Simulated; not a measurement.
# C2LiK, a composed functional: a self-consistent calculation at fixed positions

Program: an electronic-structure code (development build), plane waves with its own PAW datasets. The cell is a crystal's, with a point defect. It was generated, and needn't be a real material.

## Input

Lengths are in Å, energies in eV and positions fractional. Keys for the starting density, mixing and convergence are left out.

```yaml
crystal:
  lattice:
    - [3.288304, 1.947254, -0.000394]
    - [3.391, -2.116601, 0.012261]
    - [0.985439, -2.034734, -6.915402]
  atoms:
    - { symbol: C, position: [0.25439, 0.499744, 0.754335] }
    - { symbol: C, position: [0.766354, 0.480788, 0.273784] }
    - { symbol: Li, position: [0.015581, 0.995213, 0.998425] }
    - { symbol: K, position: [0.486134, 0.981684, 0.490613] }
kpoints:
  mp_grid: { grid: [5, 5, 3], shift: [0.5, 0.5, 0.5] }
magnetization:
  spin_polarized: false
scf:
  occupations: { method: fermi_dirac, width: 0.015 }
  lower_state_search: "off"
hamiltonian:
  pseudopotentials: { kind: paw }
  xc:
    exchange: { pbe: { weight: 1.0, kappa: 1.025, mu: 0.1453 } }
    correlation: pbesol
basis:
  ecutwfc: 420
```

## Result

- Free energy: -2211.3610 eV per cell, -552.8403 eV per atom (its zero depends on the PAW datasets)
- Energy extrapolated to zero smearing: -2211.3596 eV per cell
- Valence electrons: 20
- k-points at the start of the run: 38
- Spin: not polarised

Electrons near each atom are the smooth valence density's integral over a sphere (radii in Å: C 1.06, Li 1.40, K 1.40). The spheres may overlap, only waves up to 11 Å⁻¹ are summed, and the values aren't ionic charges.

| Atom | Electrons |
|---|---|
| C 1 | 3.01 |
| C 2 | 3.04 |
| Li 3 | 2.28 |
| K 4 | 7.92 |

Long-wave Fourier components of the smooth valence density, as the integral over the cell of the density times exp(-iG·r), in electrons:

| h k l | d, Å | Re | Im |
|---|---|---|---|
| 0 0 1 | 6.923 | -5.67 | -0.40 |
| 0 1 1 | 3.486 | -3.69 | -0.90 |
| 0 0 2 | 3.462 | 2.56 | 1.60 |
| 0 1 0 | 3.378 | 2.46 | 0.39 |
| 1 0 0 | 3.344 | -3.44 | -0.67 |
| 1 1 0 | 3.307 | -3.39 | -1.24 |
| 1 0 -1 | 3.234 | 2.48 | -0.16 |
| 1 1 1 | 3.150 | 2.33 | 1.68 |
| 0 1 2 | 2.903 | 10.6 | 0.73 |
| 1 1 -1 | 2.842 | 10.5 | 0.89 |
| 1 0 1 | 2.829 | 10.4 | -0.08 |
| 0 1 -1 | 2.725 | -2.41 | -0.16 |
| 1 0 -2 | 2.639 | -2.43 | -0.04 |
| 1 1 2 | 2.567 | -2.04 | -1.48 |

This state isn't known to be the ground state.
